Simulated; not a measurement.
# N4P2Li2, BLYP: a self-consistent calculation at fixed positions

Program: an electronic-structure code (development build), plane waves with its own PAW datasets. The cell matches entry 1540914 of the Crystallography Open Database, at 1.016 times its volume per atom.

## Input

Lengths are in Å, energies in eV and positions fractional. Keys for the starting density, mixing and convergence are left out.

```yaml
crystal:
  lattice:
    - [0.0, 4.598835, 0.0]
    - [4.598835, 0.0, 0.0]
    - [2.299417, 2.299417, -3.577542]
  atoms:
    - { symbol: "N", position: [0.375, 0.2949, 0.75] }
    - { symbol: "N", position: [0.7051, 0.125, 0.25] }
    - { symbol: "N", position: [0.875, 0.9551, 0.75] }
    - { symbol: "N", position: [0.0449, 0.625, 0.25] }
    - { symbol: P, position: [0.0, 0.0, 0.0] }
    - { symbol: P, position: [0.75, 0.25, 0.5] }
    - { symbol: Li, position: [0.5, 0.5, 0.0] }
    - { symbol: Li, position: [0.25, 0.75, 0.5] }
kpoints:
  mp_grid: { grid: [5, 5, 5], shift: [0.0, 0.0, 0.0] }
magnetization:
  spin_polarized: false
scf:
  occupations: { method: fermi_dirac }
  lower_state_search: "off"
hamiltonian:
  pseudopotentials: { kind: paw }
  xc: blyp
basis:
  ecutwfc: 420
```

## Result

- Free energy: -3477.1431 eV per cell, -434.6429 eV per atom (its zero depends on the PAW datasets)
- Energy extrapolated to zero smearing: -3477.1431 eV per cell
- Valence electrons: 36
- k-points at the start of the run: 18
- Spin: not polarised

Electrons near each atom are the smooth valence density's integral over a sphere (radii in Å: N 1.02, P 1.39, Li 1.40). The spheres may overlap, only waves up to 11 Å⁻¹ are summed, and the values aren't ionic charges.

| Atom | Electrons |
|---|---|
| N 1 | 5.35 |
| N 2 | 5.35 |
| N 3 | 5.35 |
| N 4 | 5.35 |
| P 5 | 7.53 |
| P 6 | 7.53 |
| Li 7 | 3.24 |
| Li 8 | 3.24 |

Long-wave Fourier components of the smooth valence density, as its integral over the cell times exp(-iG·r), in electrons:

| h k l | d, Å | Re | Im |
|---|---|---|---|
| 0 1 1 | 3.869 | 3.05 | 3.05 |
| 1 0 1 | 3.869 | 3.05 | -3.05 |
| 0 1 0 | 3.869 | 3.05 | -3.05 |
| 1 0 0 | 3.869 | 3.05 | 3.05 |
| 1 1 0 | 2.406 | 5.04 | 10.1 |
| 1 1 2 | 2.406 | 5.04 | -10.1 |
| 1 -1 1 | 2.406 | 5.04 | 10.1 |
| 1 -1 -1 | 2.406 | 5.04 | -10.1 |
| 0 2 1 | 2.299 | -3.54 | 0.00 |
| 2 0 1 | 2.299 | -3.54 | 0.00 |
| 0 1 2 | 2.117 | -2.75 | 2.75 |
| 0 1 -1 | 2.117 | -2.75 | -2.75 |
| 1 0 2 | 2.117 | -2.75 | -2.75 |
| 1 0 -1 | 2.117 | -2.75 | 2.75 |

This state isn't known to be the ground state.
